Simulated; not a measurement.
# NiNLiLa2Fe2As2O2, a composed functional: a self-consistent calculation at fixed positions

Program: an electronic-structure code (development build), plane waves with its own PAW datasets. The cell is a stack of two films. It was generated, and needn't be a real material.

## Input

Lengths are in Å, energies in eV and positions fractional. Keys for the starting density, mixing and convergence are left out.

```yaml
crystal:
  lattice:
    - [3.814076, -0.067479, 0.022327]
    - [0.069421, -3.881853, -0.003519]
    - [0.077771, 0.011914, 13.31291]
  atoms:
    - { symbol: Ni, position: [0.314518, 0.852953, 0.07684], spin: -2.0 }
    - { symbol: "N", position: [0.809788, 0.857935, 0.074724] }
    - { symbol: Li, position: [0.818529, 0.354575, 0.149841] }
    - { symbol: La, position: [0.668646, 0.852877, 0.880397] }
    - { symbol: La, position: [0.166648, 0.353732, 0.671778] }
    - { symbol: Fe, position: [0.662839, 0.346621, 0.410973], spin: -4.0 }
    - { symbol: Fe, position: [0.179848, 0.855661, 0.410166], spin: 4.0 }
    - { symbol: As, position: [0.673328, 0.85315, 0.52224] }
    - { symbol: As, position: [0.17832, 0.348162, 0.302098] }
    - { symbol: O, position: [0.679339, 0.350244, 0.774573] }
    - { symbol: O, position: [0.177979, 0.848152, 0.777001] }
kpoints:
  mp_grid: { grid: [5, 5, 2], shift: [0.5, 0.0, 0.5] }
magnetization:
  spin_polarized: true
scf:
  occupations: { method: fermi_dirac }
hamiltonian:
  pseudopotentials: { kind: paw }
  xc: { exchange: r2scan, correlation: pbesol }
basis:
  ecutwfc: 500
```

## Result

- Free energy: -38860.3836 eV per cell, -3532.7621 eV per atom (its zero depends on the PAW datasets)
- Energy extrapolated to zero smearing: -38860.3279 eV per cell
- Valence electrons: 122
- k-points at the start of the run: 25
- Spin: collinear
- Total spin moment of the cell: about -1.2 μB

Electrons near each atom are the smooth valence density's integral over a sphere (radii in Å: Ni 1.38, N 1.02, Li 1.40, La 1.40, Fe 1.40, As 1.40, O 0.95). The spheres may overlap, only waves up to 11 Å⁻¹ are summed, and the values aren't ionic charges. The spin moments are the program's own, from other spheres that don't overlap.

| Atom | Electrons | Spin moment, μB |
|---|---|---|
| Ni 1 | 17.75 | -0.89 |
| N 2 | 4.78 | -0.32 |
| Li 3 | 2.81 | 0.00 |
| La 4 | 8.28 | 0.01 |
| La 5 | 8.25 | 0.00 |
| Fe 6 | 15.70 | -2.85 |
| Fe 7 | 15.69 | 2.89 |
| As 8 | 14.43 | 0.00 |
| As 9 | 14.35 | -0.01 |
| O 10 | 5.77 | 0.00 |
| O 11 | 5.77 | 0.00 |

Long-wave Fourier components of the smooth valence density, as its integral over the cell times exp(-iG·r), in electrons:

| h k l | d, Å | Re | Im |
|---|---|---|---|
| 0 0 1 | 13.312 | -19.4 | -13.5 |
| 0 0 2 | 6.656 | 11.5 | 16.1 |
| 0 0 3 | 4.437 | -0.12 | -40.7 |
| 0 1 0 | 3.880 | 11.2 | 13.0 |
| 1 0 0 | 3.812 | -4.97 | -8.71 |
| 0 1 -1 | 3.727 | 12.2 | 10.1 |
| 0 1 1 | 3.723 | 4.31 | 13.9 |
| 1 0 1 | 3.676 | -15.6 | -11.1 |
| 1 0 -1 | 3.653 | 11.9 | -5.32 |
| 0 1 -2 | 3.355 | 8.80 | 33.6 |
| 0 1 2 | 3.349 | 31.1 | 18.6 |
| 0 0 4 | 3.328 | -9.30 | -14.2 |
| 1 0 2 | 3.325 | -17.6 | 14.9 |
| 1 0 -2 | 3.291 | -8.73 | 11.3 |

This state isn't known to be the ground state.
